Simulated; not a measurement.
# Cl2V2O8, r2SCAN: a self-consistent calculation at fixed positions

Program: an electronic-structure code (development build), plane waves with its own PAW datasets. The cell is a known structure type with other elements put in, at an estimated volume. It was generated, and needn't be a real material.

## Input

Lengths are in Å, energies in eV and positions fractional. Keys for the starting density, mixing and convergence are left out.

```yaml
crystal:
  lattice:
    - [2.923742, 4.327016, 0.0]
    - [2.923742, -4.327016, 0.0]
    - [0.0, 0.0, -6.707588]
  atoms:
    - { symbol: Cl, position: [0.0, 0.0, 0.0] }
    - { symbol: Cl, position: [0.0, 0.0, 0.5] }
    - { symbol: V, position: [0.3617, 0.6383, 0.75] }
    - { symbol: V, position: [0.6383, 0.3617, 0.25] }
    - { symbol: O, position: [0.7399, 0.7737, 0.75] }
    - { symbol: O, position: [0.2601, 0.2263, 0.25] }
    - { symbol: O, position: [0.7737, 0.7399, 0.25] }
    - { symbol: O, position: [0.2263, 0.2601, 0.75] }
    - { symbol: O, position: [0.7492, 0.2508, 0.0427] }
    - { symbol: O, position: [0.2508, 0.7492, 0.5427] }
    - { symbol: O, position: [0.2508, 0.7492, 0.9573] }
    - { symbol: O, position: [0.7492, 0.2508, 0.4573] }
kpoints:
  mp_grid: { grid: [4, 4, 3], shift: [0.0, 0.0, 0.0] }
magnetization:
  spin_polarized: false
scf:
  occupations: { method: fermi_dirac }
  lower_state_search: "off"
hamiltonian:
  pseudopotentials: { kind: paw }
  xc: r2scan
basis:
  ecutwfc: 500
```

## Result

- Free energy: -12536.2778 eV per cell, -1044.6898 eV per atom (its zero depends on the PAW datasets)
- Energy extrapolated to zero smearing: -12536.1656 eV per cell
- Valence electrons: 88
- k-points at the start of the run: 14
- Spin: not polarised

Electrons near each atom are the smooth valence density's integral over a sphere (radii in Å: Cl 1.28, V 1.40, O 0.95). The spheres may overlap, only waves up to 11 Å⁻¹ are summed, and the values aren't ionic charges.

| Atom | Electrons |
|---|---|
| Cl 1 | 5.85 |
| Cl 2 | 5.85 |
| V 3 | 14.19 |
| V 4 | 14.19 |
| O 5 | 5.52 |
| O 6 | 5.52 |
| O 7 | 5.52 |
| O 8 | 5.52 |
| O 9 | 5.59 |
| O 10 | 5.59 |
| O 11 | 5.59 |
| O 12 | 5.59 |

Long-wave Fourier components of the smooth valence density, as its integral over the cell times exp(-iG·r), in electrons:

| h k l | d, Å | Re | Im |
|---|---|---|---|
| 0 1 0 | 4.845 | -2.50 | 0.00 |
| 1 0 0 | 4.845 | -2.50 | 0.00 |
| 1 -1 0 | 4.327 | 5.28 | 0.00 |
| 0 1 1 | 3.928 | -19.8 | 0.00 |
| 0 1 -1 | 3.928 | 19.8 | 0.00 |
| 1 0 1 | 3.928 | 19.8 | 0.00 |
| 1 0 -1 | 3.928 | -19.8 | 0.00 |
| 1 -1 1 | 3.636 | -22.1 | 0.00 |
| 1 -1 -1 | 3.636 | 22.1 | 0.00 |
| 0 0 2 | 3.354 | -12.7 | 0.00 |
| 1 1 0 | 2.924 | 22.1 | 0.00 |
| 0 1 2 | 2.758 | 15.0 | 0.00 |
| 0 1 -2 | 2.758 | 15.0 | 0.00 |
| 1 0 2 | 2.758 | 15.0 | 0.00 |

This state isn't known to be the ground state.
